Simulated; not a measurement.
# RbH4Si, PBEsol: a self-consistent calculation at fixed positions

Program: an electronic-structure code (development build), plane waves with its own PAW datasets. The cell is a crystal's, with a point defect. It was generated, and needn't be a real material.

## Input

Lengths are in Å, energies in eV and positions fractional. Keys for the starting density, mixing and convergence are left out.

```yaml
crystal:
  lattice:
    - [2.726389, 2.58267, 0.054804]
    - [2.809833, -2.669912, 0.119536]
    - [-0.126984, 0.049294, -4.095363]
  atoms:
    - { symbol: Rb, position: [0.0063, 0.978027, 0.983213] }
    - { symbol: H, position: [0.490497, 0.512404, 0.491451] }
    - { symbol: H, position: [0.499806, 0.272406, 0.695746] }
    - { symbol: H, position: [0.497595, 0.738376, 0.671374] }
    - { symbol: H, position: [0.270059, 0.519207, 0.31414] }
    - { symbol: Si, position: [0.742278, 0.510751, 0.312213] }
kpoints:
  mp_grid: { grid: [5, 5, 5], shift: [0.5, 0.5, 0.0] }
magnetization:
  spin_polarized: false
scf:
  occupations: { method: gaussian, width: 0.179 }
  lower_state_search: "off"
hamiltonian:
  pseudopotentials: { kind: paw }
  xc: pbesol
basis:
  ecutwfc: 420
```

## Result

- Free energy: -3893.2628 eV per cell, -648.8771 eV per atom (its zero depends on the PAW datasets)
- Energy extrapolated to zero smearing: -3893.2473 eV per cell
- Valence electrons: 17
- k-points at the start of the run: 63
- Spin: not polarised

Electrons near each atom are the smooth valence density's integral over a sphere (radii in Å: Rb 1.40, H 0.66, Si 1.40). The spheres may overlap, only waves up to 11 Å⁻¹ are summed, and the values aren't ionic charges.

| Atom | Electrons |
|---|---|
| Rb 1 | 7.72 |
| H 2 | 0.94 |
| H 3 | 0.57 |
| H 4 | 0.62 |
| H 5 | 0.67 |
| Si 6 | 3.89 |

Long-wave Fourier components of the smooth valence density, as its integral over the cell times exp(-iG·r), in electrons:

| h k l | d, Å | Re | Im |
|---|---|---|---|
| 0 0 1 | 4.088 | 3.17 | -0.54 |
| 0 1 0 | 3.865 | 1.83 | 0.99 |
| 1 0 0 | 3.749 | 2.71 | 0.77 |
| 0 1 -1 | 2.897 | 5.01 | -1.49 |
| 1 0 -1 | 2.799 | 4.70 | 0.39 |
| 1 1 0 | 2.763 | 4.55 | 0.11 |
| 1 0 1 | 2.729 | 4.92 | -0.81 |
| 0 1 1 | 2.728 | 4.83 | 1.99 |
| 1 -1 0 | 2.625 | 4.16 | -0.64 |
| 1 1 -1 | 2.358 | 2.10 | 0.06 |
| 1 -1 1 | 2.232 | 2.19 | -0.41 |
| 1 1 1 | 2.226 | 2.03 | 0.44 |
| 1 -1 -1 | 2.186 | 1.51 | -0.93 |
| 0 0 2 | 2.044 | 1.51 | 0.24 |

This state isn't known to be the ground state.
